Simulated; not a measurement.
# TlCrO3, ωPBEh: a self-consistent calculation at fixed positions

Program: an electronic-structure code (development build), plane waves with its own PAW datasets. The cell is a known structure type with other elements put in, at an estimated volume. It was generated, and needn't be a real material.

## Input

Lengths are in Å, energies in eV and positions fractional. Keys for the starting density, mixing and convergence are left out.

```yaml
crystal:
  lattice:
    - [3.9232651, 0.0, 0.0]
    - [0.0, 3.9232651, 0.0]
    - [0.0, 0.0, 3.9232651]
  atoms:
    - { symbol: Tl, position: [0.0, 0.0, 0.0] }
    - { symbol: Cr, position: [0.5, 0.5, 0.5] }
    - { symbol: O, position: [0.0, 0.5, 0.5] }
    - { symbol: O, position: [0.5, 0.0, 0.5] }
    - { symbol: O, position: [0.5, 0.5, 0.0] }
kpoints:
  mp_grid: { grid: [3, 3, 3], shift: [0, 0, 0] }
magnetization:
  spin_polarized: false
scf:
  occupations: { method: fermi_dirac }
hamiltonian:
  pseudopotentials: { kind: paw }
  xc: wpbeh
basis:
  ecutwfc: 420
```

## Result

The hybrid ran on the mesh above. Its free energy and density were then corrected to a 5×5×5 mesh, by adding the change that a PBE run showed between the two meshes.

- Free energy: -16511.8573 eV per cell, -3302.3715 eV per atom (its zero depends on the PAW datasets)
- Valence electrons: 45
- k-points at the start of the run: 4
- Spin: not polarised

Electrons near each atom are the smooth valence density's integral over a sphere (radii in Å: Tl 1.40, Cr 1.40, O 0.95). The spheres may overlap, only waves up to 11 Å⁻¹ are summed, and the values aren't ionic charges.

| Atom | Electrons |
|---|---|
| Tl 1 | 11.11 |
| Cr 2 | 14.09 |
| O 3 | 5.61 |
| O 4 | 5.61 |
| O 5 | 5.61 |

Long-wave Fourier components of the smooth valence density, as its integral over the cell times exp(-iG·r), in electrons:

| h k l | d, Å | Re | Im |
|---|---|---|---|
| 0 0 1 | 3.923 | -6.93 | 0.00 |
| 0 1 0 | 3.923 | -6.93 | 0.00 |
| 1 0 0 | 3.923 | -6.93 | 0.00 |
| 0 1 1 | 2.774 | 10.8 | 0.00 |
| 0 1 -1 | 2.774 | 10.8 | 0.00 |
| 1 0 1 | 2.774 | 10.8 | 0.00 |
| 1 0 -1 | 2.774 | 10.8 | 0.00 |
| 1 1 0 | 2.774 | 10.8 | 0.00 |
| 1 -1 0 | 2.774 | 10.8 | 0.00 |
| 1 1 1 | 2.265 | 7.96 | 0.00 |
| 1 1 -1 | 2.265 | 7.96 | 0.00 |
| 1 -1 1 | 2.265 | 7.96 | 0.00 |
| 1 -1 -1 | 2.265 | 7.96 | 0.00 |
| 0 0 2 | 1.962 | 18.8 | 0.00 |

This state isn't known to be the ground state.
